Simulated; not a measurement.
# Be2O2, Hartree-Fock: a self-consistent calculation at fixed positions

Program: an electronic-structure code (development build), plane waves with its own PAW datasets. The cell is strained, with displaced atoms. It was generated, and needn't be a real material.

## Input

Lengths are in Å, energies in eV and positions fractional. Keys for the starting density, mixing and convergence are left out.

```yaml
crystal:
  lattice:
    - [2.736539, -0.00047, -0.021197]
    - [-1.368677, 2.383921, -0.003635]
    - [-0.0344, -0.026672, 4.512806]
  atoms:
    - { symbol: Be, position: [0.35708, 0.668059, 0.986993] }
    - { symbol: Be, position: [0.764555, 0.433283, 0.491571] }
    - { symbol: O, position: [0.330381, 0.635567, 0.379138] }
    - { symbol: O, position: [0.706878, 0.347528, 0.857448] }
kpoints:
  mp_grid: { grid: [5, 5, 3], shift: [0, 0, 0] }
magnetization:
  spin_polarized: false
scf:
  occupations: { method: fermi_dirac }
hamiltonian:
  pseudopotentials: { kind: paw }
  xc: hf
basis:
  ecutwfc: 420
```

## Result

The hybrid ran on the mesh above. Its free energy and density were then corrected to a 7×7×4 mesh, by adding the change that a PBE run showed between the two meshes.

- Free energy: -1305.9713 eV per cell, -326.4928 eV per atom (its zero depends on the PAW datasets)
- Valence electrons: 16
- k-points at the start of the run: 38
- Spin: not polarised

Electrons near each atom are the smooth valence density's integral over a sphere (radii in Å: Be 1.31, O 0.95). The spheres may overlap, only waves up to 11 Å⁻¹ are summed, and the values aren't ionic charges.

| Atom | Electrons |
|---|---|
| Be 1 | 3.69 |
| Be 2 | 4.60 |
| O 3 | 6.04 |
| O 4 | 6.00 |

Long-wave Fourier components of the smooth valence density, as the integral over the cell of the density times exp(-iG·r), in electrons:

| h k l | d, Å | Re | Im |
|---|---|---|---|
| 0 0 1 | 4.512 | -0.57 | 0.53 |
| 0 1 0 | 2.384 | -5.15 | -0.16 |
| 1 -1 0 | 2.374 | -3.97 | 0.67 |
| 1 0 0 | 2.373 | -2.98 | 0.36 |
| 0 0 2 | 2.256 | -0.27 | 7.31 |
| 0 1 -1 | 2.118 | -3.42 | -3.45 |
| 1 0 -1 | 2.117 | 5.11 | 3.59 |
| 1 -1 -1 | 2.107 | -4.67 | -2.84 |
| 0 1 1 | 2.097 | 4.31 | -3.36 |
| 1 -1 1 | 2.094 | 3.67 | -4.55 |
| 1 0 1 | 2.084 | -3.96 | 4.31 |
| 1 0 -2 | 1.651 | 0.21 | 1.02 |
| 0 1 -2 | 1.648 | 0.08 | 3.21 |
| 1 -1 -2 | 1.641 | 0.68 | 2.58 |

This state isn't known to be the ground state.
